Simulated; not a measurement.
# NaBeH3, a composed functional: a self-consistent calculation at fixed positions

Program: an electronic-structure code (development build), plane waves with its own PAW datasets. The cell is disordered. It was generated, and needn't be a real material.

## Input

Lengths are in Å, energies in eV and positions fractional. Keys for the starting density, mixing and convergence are left out.

```yaml
crystal:
  lattice:
    - [3.908925, 0.758429, 0.329748]
    - [-0.06086, 3.419904, 0.59949]
    - [0.428209, -0.210682, 2.831826]
  atoms:
    - { symbol: Na, position: [0.721618, 0.444396, 0.845655] }
    - { symbol: Be, position: [0.320488, 0.121053, 0.492024] }
    - { symbol: H, position: [0.184635, 0.768155, 0.300972] }
    - { symbol: H, position: [0.699222, 0.879741, 0.302273] }
    - { symbol: H, position: [0.218121, 0.332756, 0.99173] }
kpoints:
  mp_grid: { grid: [5, 5, 6], shift: [0.0, 0.0, 0.0] }
magnetization:
  spin_polarized: false
scf:
  occupations: { method: tetrahedron }
  lower_state_search: "off"
hamiltonian:
  pseudopotentials: { kind: paw }
  xc: { exchange: slater, correlation: pbe }
basis:
  ecutwfc: 420
```

## Result

- Free energy: -1584.0406 eV per cell, -316.8081 eV per atom (its zero depends on the PAW datasets)
- Valence electrons: 14
- k-points at the start of the run: 76
- Spin: not polarised

Electrons near each atom are the smooth valence density's integral over a sphere (radii in Å: Na 1.40, Be 1.31, H 0.66). The spheres may overlap, only waves up to 11 Å⁻¹ are summed, and the values aren't ionic charges.

| Atom | Electrons |
|---|---|
| Na 1 | 8.63 |
| Be 2 | 2.05 |
| H 3 | 0.58 |
| H 4 | 0.62 |
| H 5 | 0.65 |

Long-wave Fourier components of the smooth valence density, as its integral over the cell times exp(-iG·r), in electrons:

| h k l | d, Å | Re | Im |
|---|---|---|---|
| 1 0 0 | 3.848 | -1.52 | 5.59 |
| 0 1 0 | 3.407 | -5.68 | -2.24 |
| 0 0 1 | 2.801 | 3.41 | 4.10 |
| 1 1 0 | 2.795 | 2.28 | -4.99 |
| 1 0 1 | 2.517 | -5.29 | 2.22 |
| 1 -1 0 | 2.361 | -0.80 | -5.41 |
| 0 1 1 | 2.228 | -1.13 | -6.74 |
| 1 1 1 | 2.203 | 5.55 | -0.43 |
| 0 1 -1 | 2.104 | -5.64 | 2.98 |
| 1 0 -1 | 2.075 | 3.96 | 3.41 |
| 2 0 0 | 1.924 | -5.75 | -2.48 |
| 1 -1 1 | 1.883 | 4.20 | -3.12 |
| 1 1 -1 | 1.811 | -2.62 | -4.37 |
| 2 1 0 | 1.811 | 3.94 | 2.89 |

This state isn't known to be the ground state.
